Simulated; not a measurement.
# Bi3Ba2Tl, r2SCAN: a self-consistent calculation at fixed positions

Program: an electronic-structure code (development build), plane waves with its own PAW datasets. The cell is a crystal's, with a point defect. It was generated, and needn't be a real material.

## Input

Lengths are in Å, energies in eV and positions fractional. Keys for the starting density, mixing and convergence are left out.

```yaml
crystal:
  lattice:
    - [-2.440918, 4.099426, 4.964492]
    - [4.937763, -0.034427, 0.05455]
    - [2.383841, 4.289509, -5.144176]
  atoms:
    - { symbol: Bi, position: [0.966007, 0.012096, 0.989081] }
    - { symbol: Bi, position: [0.687791, 0.488653, 0.680876] }
    - { symbol: Bi, position: [0.308948, 0.521485, 0.300397] }
    - { symbol: Ba, position: [0.727179, 0.215671, 0.265997] }
    - { symbol: Ba, position: [0.24672, 0.773623, 0.726137] }
    - { symbol: Tl, position: [0.168933, 0.994366, 0.295458] }
kpoints:
  mp_grid: { grid: [3, 4, 3], shift: [0.0, 0.5, 0.5] }
magnetization:
  spin_polarized: false
scf:
  occupations: { method: gaussian, width: 0.1293 }
  lower_state_search: "off"
hamiltonian:
  pseudopotentials: { kind: paw }
  xc: r2scan
basis:
  ecutwfc: 500
```

## Result

- Free energy: -60618.5541 eV per cell, -10103.0924 eV per atom (its zero depends on the PAW datasets)
- Energy extrapolated to zero smearing: -60618.5367 eV per cell
- Valence electrons: 78
- k-points at the start of the run: 18
- Spin: not polarised

Electrons near each atom are the smooth valence density's integral over a sphere (radii in Å: Bi 1.40, Ba 1.40, Tl 1.40). The spheres may overlap, only waves up to 11 Å⁻¹ are summed, and the values aren't ionic charges.

| Atom | Electrons |
|---|---|
| Bi 1 | 13.29 |
| Bi 2 | 12.87 |
| Bi 3 | 13.15 |
| Ba 4 | 7.37 |
| Ba 5 | 7.42 |
| Tl 6 | 12.13 |

Long-wave Fourier components of the smooth valence density, as its integral over the cell times exp(-iG·r), in electrons:

| h k l | d, Å | Re | Im |
|---|---|---|---|
| 0 0 1 | 6.606 | -1.67 | -10.4 |
| 1 0 0 | 6.331 | 7.48 | -7.05 |
| 1 0 -1 | 5.077 | 29.5 | 7.13 |
| 0 1 0 | 4.478 | 0.73 | 0.34 |
| 1 -1 -1 | 4.402 | -4.16 | 9.33 |
| 1 -1 0 | 4.278 | 9.36 | -5.53 |
| 0 1 1 | 4.230 | 7.22 | -9.40 |
| 1 0 1 | 4.191 | -3.37 | 1.03 |
| 0 1 -1 | 3.340 | 18.7 | 5.62 |
| 0 0 2 | 3.303 | -18.1 | 3.51 |
| 1 -1 -2 | 3.255 | 17.5 | 4.38 |
| 1 1 0 | 3.245 | 27.8 | -4.47 |
| 2 -1 -1 | 3.208 | 27.0 | 2.17 |
| 1 0 -2 | 3.187 | -1.86 | 4.79 |

This state isn't known to be the ground state.
